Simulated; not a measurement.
# Re2Si4, PBE0: a self-consistent calculation at fixed positions

Program: an electronic-structure code (development build), plane waves with its own PAW datasets. The cell is a known structure type with other elements put in, at an estimated volume. It was generated, and needn't be a real material.

## Input

Lengths are in Å, energies in eV and positions fractional. Keys for the starting density, mixing and convergence are left out.

```yaml
crystal:
  lattice:
    - [1.75781, 3.044612, 0.0]
    - [-1.75781, 3.044612, 0.0]
    - [0.0, 0.0, 9.06545]
  atoms:
    - { symbol: Re, position: [0.3333, 0.3334, 0.25] }
    - { symbol: Re, position: [0.6666, 0.6667, 0.75] }
    - { symbol: Si, position: [0.3333, 0.3334, 0.548] }
    - { symbol: Si, position: [0.6666, 0.6667, 0.048] }
    - { symbol: Si, position: [0.3333, 0.3334, 0.952] }
    - { symbol: Si, position: [0.6667, 0.6667, 0.452] }
kpoints:
  mp_grid: { grid: [4, 4, 1], shift: [0, 0, 0] }
magnetization:
  spin_polarized: false
scf:
  occupations: { method: fermi_dirac }
hamiltonian:
  pseudopotentials: { kind: paw }
  xc: pbe0
basis:
  ecutwfc: 420
```

## Result

The hybrid ran on the mesh above. Its free energy and density were then corrected to a 6×6×2 mesh, by adding the change that a PBE run showed between the two meshes.

- Free energy: -24274.2946 eV per cell, -4045.7158 eV per atom (its zero depends on the PAW datasets)
- Valence electrons: 46
- k-points at the start of the run: 10
- Spin: not polarised

Electrons near each atom are the smooth valence density's integral over a sphere (radii in Å: Re 1.40, Si 1.40). The spheres may overlap, only waves up to 11 Å⁻¹ are summed, and the values aren't ionic charges.

| Atom | Electrons |
|---|---|
| Re 1 | 13.40 |
| Re 2 | 13.40 |
| Si 3 | 4.00 |
| Si 4 | 4.00 |
| Si 5 | 4.00 |
| Si 6 | 4.00 |

Long-wave Fourier components of the smooth valence density, as the integral over the cell of the density times exp(-iG·r), in electrons:

| h k l | d, Å | Re | Im |
|---|---|---|---|
| 0 0 2 | 4.533 | -15.2 | 0.00 |
| 0 1 0 | 3.045 | -10.5 | 0.00 |
| 1 0 0 | 3.045 | -10.5 | 0.00 |
| 1 1 0 | 3.045 | -10.5 | 0.00 |
| 0 1 1 | 2.886 | -12.6 | 0.00 |
| 0 1 -1 | 2.886 | 12.6 | 0.00 |
| 1 0 1 | 2.886 | -12.6 | 0.00 |
| 1 0 -1 | 2.886 | 12.6 | 0.00 |
| 1 1 1 | 2.886 | 12.6 | 0.00 |
| 1 1 -1 | 2.886 | -12.6 | 0.00 |
| 0 1 2 | 2.527 | 5.53 | 0.00 |
| 0 1 -2 | 2.527 | 5.53 | 0.00 |
| 1 0 2 | 2.527 | 5.53 | 0.00 |
| 1 0 -2 | 2.527 | 5.53 | 0.00 |

This state isn't known to be the ground state.
